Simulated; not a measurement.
# I2Cd4As6, PBE: a self-consistent calculation at fixed positions

Program: an electronic-structure code (development build), plane waves with its own PAW datasets. The cell is disordered. It was generated, and needn't be a real material.

## Input

Lengths are in Å, energies in eV and positions fractional. Keys for the starting density, mixing and convergence are left out.

```yaml
crystal:
  lattice:
    - [6.915103, -1.641922, -1.157918]
    - [-0.400995, 7.61903, 0.144272]
    - [0.251728, 0.320911, 6.8825]
  atoms:
    - { symbol: I, position: [0.311945, 0.434633, 0.545256] }
    - { symbol: I, position: [0.410043, 0.365395, 0.985172] }
    - { symbol: Cd, position: [0.107481, 0.769777, 0.954905] }
    - { symbol: Cd, position: [0.249778, 0.057962, 0.309029] }
    - { symbol: Cd, position: [0.940876, 0.719166, 0.493891] }
    - { symbol: Cd, position: [0.007865, 0.361671, 0.16324] }
    - { symbol: As, position: [0.924693, 0.340438, 0.717974] }
    - { symbol: As, position: [0.651127, 0.354658, 0.374802] }
    - { symbol: As, position: [0.619624, 0.060355, 0.11276] }
    - { symbol: As, position: [0.621083, 0.767973, 0.73968] }
    - { symbol: As, position: [0.51206, 0.115945, 0.702662] }
    - { symbol: As, position: [0.534247, 0.692359, 0.253821] }
kpoints:
  mp_grid: { grid: [3, 3, 3], shift: [0.0, 0.5, 0.5] }
magnetization:
  spin_polarized: false
scf:
  occupations: { method: fermi_dirac }
  lower_state_search: "off"
hamiltonian:
  pseudopotentials: { kind: paw }
  xc: pbe
basis:
  ecutwfc: 420
```

## Result

- Free energy: -77174.3844 eV per cell, -6431.1987 eV per atom (its zero depends on the PAW datasets)
- Energy extrapolated to zero smearing: -77174.2628 eV per cell
- Valence electrons: 204
- k-points at the start of the run: 14
- Spin: not polarised

Electrons near each atom are the smooth valence density's integral over a sphere (radii in Å: I 1.40, Cd 1.40, As 1.40). The spheres may overlap, only waves up to 11 Å⁻¹ are summed, and the values aren't ionic charges.

| Atom | Electrons |
|---|---|
| I 1 | 15.04 |
| I 2 | 15.06 |
| Cd 3 | 18.53 |
| Cd 4 | 18.59 |
| Cd 5 | 18.55 |
| Cd 6 | 18.56 |
| As 7 | 13.64 |
| As 8 | 13.74 |
| As 9 | 13.68 |
| As 10 | 13.57 |
| As 11 | 13.65 |
| As 12 | 13.63 |

Long-wave Fourier components of the smooth valence density, as its integral over the cell times exp(-iG·r), in electrons:

| h k l | d, Å | Re | Im |
|---|---|---|---|
| 0 1 0 | 7.321 | -16.1 | -12.0 |
| 1 0 0 | 6.858 | -11.6 | -5.89 |
| 0 0 1 | 6.828 | -4.53 | -14.7 |
| 1 -1 0 | 5.878 | -9.11 | -16.4 |
| 1 0 -1 | 5.168 | 8.50 | -8.11 |
| 0 1 1 | 5.061 | -0.80 | -6.02 |
| 0 1 -1 | 4.928 | 20.4 | 0.06 |
| 1 -1 -1 | 4.764 | -11.0 | 19.3 |
| 1 0 1 | 4.565 | -8.89 | -8.80 |
| 1 1 0 | 4.432 | -22.4 | 11.2 |
| 1 -1 1 | 4.199 | -22.1 | 9.47 |
| 1 1 -1 | 3.831 | 33.0 | 12.3 |
| 1 -2 0 | 3.678 | -24.2 | -46.0 |
| 0 2 0 | 3.660 | -30.7 | 20.3 |

This state isn't known to be the ground state.
